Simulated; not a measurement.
# PbOYb3, PBE with spin-orbit coupling: a self-consistent calculation at fixed positions

Program: an electronic-structure code (development build), plane waves with its own PAW datasets. The cell is strained, with displaced atoms. It was generated, and needn't be a real material.

## Input

Lengths are in Å, energies in eV and positions fractional. Keys for the starting density, mixing and convergence are left out.

```yaml
crystal:
  lattice:
    - [4.831392, -0.159789, -0.020386]
    - [-0.159789, 4.961055, -0.131153]
    - [-0.020386, -0.131153, 4.93657]
  atoms:
    - { symbol: Pb, position: [0.994084, 0.000885, 0.99497] }
    - { symbol: O, position: [0.503015, 0.494938, 0.510048] }
    - { symbol: Yb, position: [0.006019, 0.502745, 0.506272] }
    - { symbol: Yb, position: [0.496102, 0.013063, 0.483305] }
    - { symbol: Yb, position: [0.510427, 0.501687, 0.997362] }
kpoints:
  mp_grid: { grid: [4, 4, 4], shift: [0.5, 0.5, 0.0] }
magnetization:
  noncollinear: true
  spin_orbit: true
scf:
  occupations: { method: fermi_dirac }
hamiltonian:
  pseudopotentials: { kind: paw_fr }
  xc: pbe
basis:
  ecutwfc: 420
```

## Result

- Free energy: -53950.1043 eV per cell, -10790.0209 eV per atom (its zero depends on the PAW datasets)
- Energy extrapolated to zero smearing: -53949.9902 eV per cell
- Valence electrons: 92
- k-points at the start of the run: 32
- Spin: spinor wavefunctions, with every site's spin moment under 0.01 μB

Electrons near each atom are the smooth valence density's integral over a sphere (radii in Å: Pb 1.40, O 0.95, Yb 1.40). The spheres may overlap, only waves up to 11 Å⁻¹ are summed, and the values aren't ionic charges.

| Atom | Electrons |
|---|---|
| Pb 1 | 12.17 |
| O 2 | 5.64 |
| Yb 3 | 22.08 |
| Yb 4 | 22.06 |
| Yb 5 | 22.06 |

Long-wave Fourier components of the smooth valence density, as its integral over the cell times exp(-iG·r), in electrons:

| h k l | d, Å | Re | Im |
|---|---|---|---|
| 0 1 0 | 4.948 | -14.8 | -1.34 |
| 0 0 1 | 4.931 | -14.6 | -0.30 |
| 1 0 0 | 4.824 | -14.7 | 0.57 |
| 0 1 -1 | 3.590 | -3.92 | 4.40 |
| 1 -1 0 | 3.573 | -4.16 | -2.41 |
| 1 0 -1 | 3.467 | -4.25 | 0.27 |
| 1 0 1 | 3.429 | -4.41 | 4.69 |
| 0 1 1 | 3.403 | -4.31 | -1.43 |
| 1 1 0 | 3.346 | -4.31 | 0.97 |
| 1 -1 1 | 2.936 | 51.2 | 2.87 |
| 1 -1 -1 | 2.852 | 50.5 | -0.79 |
| 1 1 -1 | 2.827 | 49.9 | -4.62 |
| 1 1 1 | 2.714 | 48.6 | -1.02 |
| 0 2 0 | 2.474 | 53.0 | -2.98 |

This state isn't known to be the ground state.
